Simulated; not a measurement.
# Sb2S3, LDA: a self-consistent calculation at fixed positions

Program: an electronic-structure code (development build), plane waves with its own PAW datasets. The cell is a known structure type with other elements put in, then strained and with its atoms displaced. It was generated, and needn't be a real material.

## Input

Lengths are in Å, energies in eV and positions fractional. Keys for the starting density, mixing and convergence are left out.

```yaml
crystal:
  lattice:
    - [1.929803, 3.37137, -0.007133]
    - [-2.014625, 3.420342, -0.003798]
    - [0.020574, -2.278472, 9.209536]
  atoms:
    - { symbol: Sb, position: [0.374023, 0.38098, 0.200237] }
    - { symbol: Sb, position: [0.622828, 0.585068, 0.794022] }
    - { symbol: S, position: [0.97435, 0.012258, 0.994144] }
    - { symbol: S, position: [0.798564, 0.785968, 0.371612] }
    - { symbol: S, position: [0.223387, 0.203851, 0.633351] }
kpoints:
  mp_grid: { grid: [5, 5, 2], shift: [0.5, 0.0, 0.5] }
magnetization:
  spin_polarized: false
scf:
  occupations: { method: gaussian, width: 0.0636 }
  lower_state_search: "off"
hamiltonian:
  pseudopotentials: { kind: paw }
  xc: lda
basis:
  ecutwfc: 420
```

## Result

- Free energy: -15281.1101 eV per cell, -3056.2220 eV per atom (its zero depends on the PAW datasets)
- Energy extrapolated to zero smearing: -15281.1101 eV per cell
- Valence electrons: 48
- k-points at the start of the run: 25
- Spin: not polarised

Electrons near each atom are the smooth valence density's integral over a sphere (radii in Å: Sb 1.40, S 1.32). The spheres may overlap, only waves up to 11 Å⁻¹ are summed, and the values aren't ionic charges.

| Atom | Electrons |
|---|---|
| Sb 1 | 12.84 |
| Sb 2 | 12.88 |
| S 3 | 5.18 |
| S 4 | 5.10 |
| S 5 | 5.14 |

Long-wave Fourier components of the smooth valence density, as its integral over the cell times exp(-iG·r), in electrons:

| h k l | d, Å | Re | Im |
|---|---|---|---|
| 0 0 1 | 9.206 | 6.09 | 0.46 |
| 0 0 2 | 4.603 | -15.4 | -0.33 |
| 0 1 0 | 3.421 | -10.7 | -1.84 |
| 1 1 -1 | 3.371 | -12.6 | -1.56 |
| 1 0 0 | 3.348 | -9.11 | 0.26 |
| 0 1 -1 | 3.345 | 4.07 | -0.04 |
| 1 1 0 | 3.294 | 0.50 | 0.75 |
| 1 0 -1 | 3.280 | 6.50 | 0.59 |
| 0 1 1 | 3.084 | -8.70 | -1.85 |
| 0 0 3 | 3.069 | -6.91 | -0.65 |
| 1 1 -2 | 3.050 | -6.40 | -0.96 |
| 1 0 1 | 3.028 | -10.1 | -0.16 |
| 0 1 -2 | 2.925 | 24.3 | 1.11 |
| 1 1 1 | 2.888 | 23.7 | 2.30 |

This state isn't known to be the ground state.
